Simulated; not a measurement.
# MnO3La, r2SCAN: a self-consistent calculation at fixed positions

Program: an electronic-structure code (development build), plane waves with its own PAW datasets. The cell is a known structure type with other elements put in, at an estimated volume. It was generated, and needn't be a real material.

## Input

Lengths are in Å, energies in eV and positions fractional. Keys for the starting density, mixing and convergence are left out.

```yaml
crystal:
  lattice:
    - [4.03625969, 0.0, 0.0]
    - [0.0, 4.03625969, 0.0]
    - [0.0, 0.0, 4.03625969]
  atoms:
    - { symbol: Mn, position: [0.0, 0.0, 0.0], spin: 4.0 }
    - { symbol: O, position: [0.5, 0.0, 0.0] }
    - { symbol: O, position: [0.0, 0.5, 0.0] }
    - { symbol: O, position: [0.0, 0.0, 0.5] }
    - { symbol: La, position: [0.5, 0.5, 0.5] }
kpoints:
  mp_grid: { grid: [5, 5, 5], shift: [0.0, 0.0, 0.0] }
magnetization:
  spin_polarized: true
scf:
  occupations: { method: gaussian, width: 0.0522 }
hamiltonian:
  pseudopotentials: { kind: paw }
  xc: r2scan
basis:
  ecutwfc: 500
```

## Result

- Free energy: -11881.0747 eV per cell, -2376.2149 eV per atom (its zero depends on the PAW datasets)
- Energy extrapolated to zero smearing: -11881.0744 eV per cell
- Valence electrons: 44
- k-points at the start of the run: 10
- Spin: collinear
- Total spin moment of the cell: about 4.0 μB

Electrons near each atom are the smooth valence density's integral over a sphere (radii in Å: Mn 1.40, O 0.95, La 1.40). The spheres may overlap, only waves up to 11 Å⁻¹ are summed, and the values aren't ionic charges. The spin moments are the program's own, from other spheres that don't overlap.

| Atom | Electrons | Spin moment, μB |
|---|---|---|
| Mn 1 | 14.87 | 3.45 |
| O 2 | 5.69 | 0.03 |
| O 3 | 5.69 | 0.03 |
| O 4 | 5.69 | 0.03 |
| La 5 | 7.96 | 0.01 |

Long-wave Fourier components of the smooth valence density, as its integral over the cell times exp(-iG·r), in electrons:

| h k l | d, Å | Re | Im |
|---|---|---|---|
| 0 0 1 | 4.036 | 11.2 | 0.00 |
| 0 1 0 | 4.036 | 11.2 | 0.00 |
| 1 0 0 | 4.036 | 11.2 | 0.00 |
| 0 1 1 | 2.854 | 9.15 | 0.00 |
| 0 1 -1 | 2.854 | 9.15 | 0.00 |
| 1 0 1 | 2.854 | 9.15 | 0.00 |
| 1 0 -1 | 2.854 | 9.15 | 0.00 |
| 1 1 0 | 2.854 | 9.15 | 0.00 |
| 1 -1 0 | 2.854 | 9.15 | 0.00 |
| 1 1 1 | 2.330 | -4.72 | 0.00 |
| 1 1 -1 | 2.330 | -4.72 | 0.00 |
| 1 -1 1 | 2.330 | -4.72 | 0.00 |
| 1 -1 -1 | 2.330 | -4.72 | 0.00 |
| 0 0 2 | 2.018 | 18.2 | 0.00 |

This state isn't known to be the ground state.
